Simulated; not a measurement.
# Na4I4, a composed functional: a self-consistent calculation at fixed positions

Program: an electronic-structure code (development build), plane waves with its own PAW datasets. The cell is a known structure type with other elements put in, then strained and with its atoms displaced. It was generated, and needn't be a real material.

## Input

Lengths are in Å, energies in eV and positions fractional. Keys for the starting density, mixing and convergence are left out.

```yaml
crystal:
  lattice:
    - [4.514903, -0.117618, -0.195886]
    - [-0.200476, 7.502201, 0.02146]
    - [-0.25042, -2.551182, 7.177706]
  atoms:
    - { symbol: Na, position: [0.010078, 0.759763, 0.232155] }
    - { symbol: Na, position: [0.519655, 0.79017, 0.739287] }
    - { symbol: Na, position: [0.008, 0.236925, 0.757991] }
    - { symbol: Na, position: [0.53046, 0.256894, 0.285627] }
    - { symbol: I, position: [0.525692, 0.521743, 0.006257] }
    - { symbol: I, position: [0.0636, 0.543962, 0.486591] }
    - { symbol: I, position: [0.052981, 0.977538, 0.003607] }
    - { symbol: I, position: [0.499258, 0.969912, 0.494257] }
kpoints:
  mp_grid: { grid: [4, 3, 3], shift: [0.0, 0.0, 0.5] }
magnetization:
  spin_polarized: false
scf:
  occupations: { method: fermi_dirac }
  lower_state_search: "off"
hamiltonian:
  pseudopotentials: { kind: paw }
  xc: { exchange: r2scan, correlation: pbe }
basis:
  ecutwfc: 500
```

## Result

- Free energy: -36076.0705 eV per cell, -4509.5088 eV per atom (its zero depends on the PAW datasets)
- Energy extrapolated to zero smearing: -36076.0705 eV per cell
- Valence electrons: 104
- k-points at the start of the run: 19
- Spin: not polarised

Electrons near each atom are the smooth valence density's integral over a sphere (radii in Å: Na 1.40, I 1.40). The spheres may overlap, only waves up to 11 Å⁻¹ are summed, and the values aren't ionic charges.

| Atom | Electrons |
|---|---|
| Na 1 | 8.39 |
| Na 2 | 8.38 |
| Na 3 | 8.17 |
| Na 4 | 8.19 |
| I 5 | 15.18 |
| I 6 | 15.20 |
| I 7 | 15.21 |
| I 8 | 15.23 |

Long-wave Fourier components of the smooth valence density, as its integral over the cell times exp(-iG·r), in electrons:

| h k l | d, Å | Re | Im |
|---|---|---|---|
| 0 0 1 | 7.165 | -0.97 | -2.59 |
| 0 1 0 | 7.060 | 3.11 | 11.1 |
| 0 1 -1 | 6.169 | -1.26 | -4.42 |
| 1 0 0 | 4.497 | -1.44 | -5.95 |
| 0 1 1 | 4.351 | 0.57 | 2.42 |
| 1 0 -1 | 3.968 | 3.84 | 2.93 |
| 1 -1 0 | 3.936 | -2.13 | -2.23 |
| 0 1 -2 | 3.741 | -7.98 | 9.57 |
| 0 2 -1 | 3.696 | 3.79 | 2.86 |
| 1 0 1 | 3.667 | 3.62 | 1.70 |
| 1 1 0 | 3.664 | 2.21 | -0.33 |
| 1 1 -1 | 3.645 | 15.7 | -7.10 |
| 1 -1 1 | 3.623 | 17.8 | -6.87 |
| 0 0 2 | 3.582 | 19.1 | 2.59 |

This state isn't known to be the ground state.
